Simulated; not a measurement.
# PbCdLi2, r2SCAN: a self-consistent calculation at fixed positions

Program: an electronic-structure code (development build), plane waves with its own PAW datasets. The cell is disordered. It was generated, and needn't be a real material.

## Input

Lengths are in Å, energies in eV and positions fractional. Keys for the starting density, mixing and convergence are left out.

```yaml
crystal:
  lattice:
    - [4.27906, 0.297151, -0.922527]
    - [-1.054527, 4.307268, 2.931352]
    - [-0.60135, -1.234877, 3.510765]
  atoms:
    - { symbol: Pb, position: [0.37377, 0.16575, 0.284695] }
    - { symbol: Cd, position: [0.722712, 0.928423, 0.042201] }
    - { symbol: Li, position: [0.1122, 0.673751, 0.948186] }
    - { symbol: Li, position: [0.00993, 0.33703, 0.548626] }
kpoints:
  mp_grid: { grid: [5, 4, 5], shift: [0.0, 0.5, 0.5] }
magnetization:
  spin_polarized: false
scf:
  occupations: { method: fermi_dirac }
  lower_state_search: "off"
hamiltonian:
  pseudopotentials: { kind: paw }
  xc: r2scan
basis:
  ecutwfc: 500
```

## Result

- Free energy: -20598.8248 eV per cell, -5149.7062 eV per atom (its zero depends on the PAW datasets)
- Energy extrapolated to zero smearing: -20598.8055 eV per cell
- Valence electrons: 40
- k-points at the start of the run: 50
- Spin: not polarised

Electrons near each atom are the smooth valence density's integral over a sphere (radii in Å: Pb 1.40, Cd 1.40, Li 1.40). The spheres may overlap, only waves up to 11 Å⁻¹ are summed, and the values aren't ionic charges.

| Atom | Electrons |
|---|---|
| Pb 1 | 12.31 |
| Cd 2 | 18.94 |
| Li 3 | 2.71 |
| Li 4 | 2.91 |

Long-wave Fourier components of the smooth valence density, as its integral over the cell times exp(-iG·r), in electrons:

| h k l | d, Å | Re | Im |
|---|---|---|---|
| 0 1 0 | 5.031 | 18.6 | -1.94 |
| 1 0 0 | 4.012 | -5.72 | 7.18 |
| 1 -1 0 | 3.431 | 3.58 | 6.80 |
| 0 0 1 | 3.422 | 12.2 | -11.0 |
| 1 -1 -1 | 3.178 | 6.75 | 16.2 |
| 1 0 -1 | 3.161 | -0.01 | 6.35 |
| 0 1 1 | 3.147 | 6.20 | 2.74 |
| 1 1 0 | 2.907 | -15.2 | 12.7 |
| 0 1 -1 | 2.592 | 13.8 | 15.4 |
| 0 2 0 | 2.515 | 2.52 | 4.04 |
| 1 -2 -1 | 2.377 | 6.24 | 18.5 |
| 1 1 -1 | 2.356 | -7.44 | 4.32 |
| 1 -2 0 | 2.314 | 11.5 | 6.88 |
| 1 0 1 | 2.265 | -1.78 | 14.8 |

This state isn't known to be the ground state.
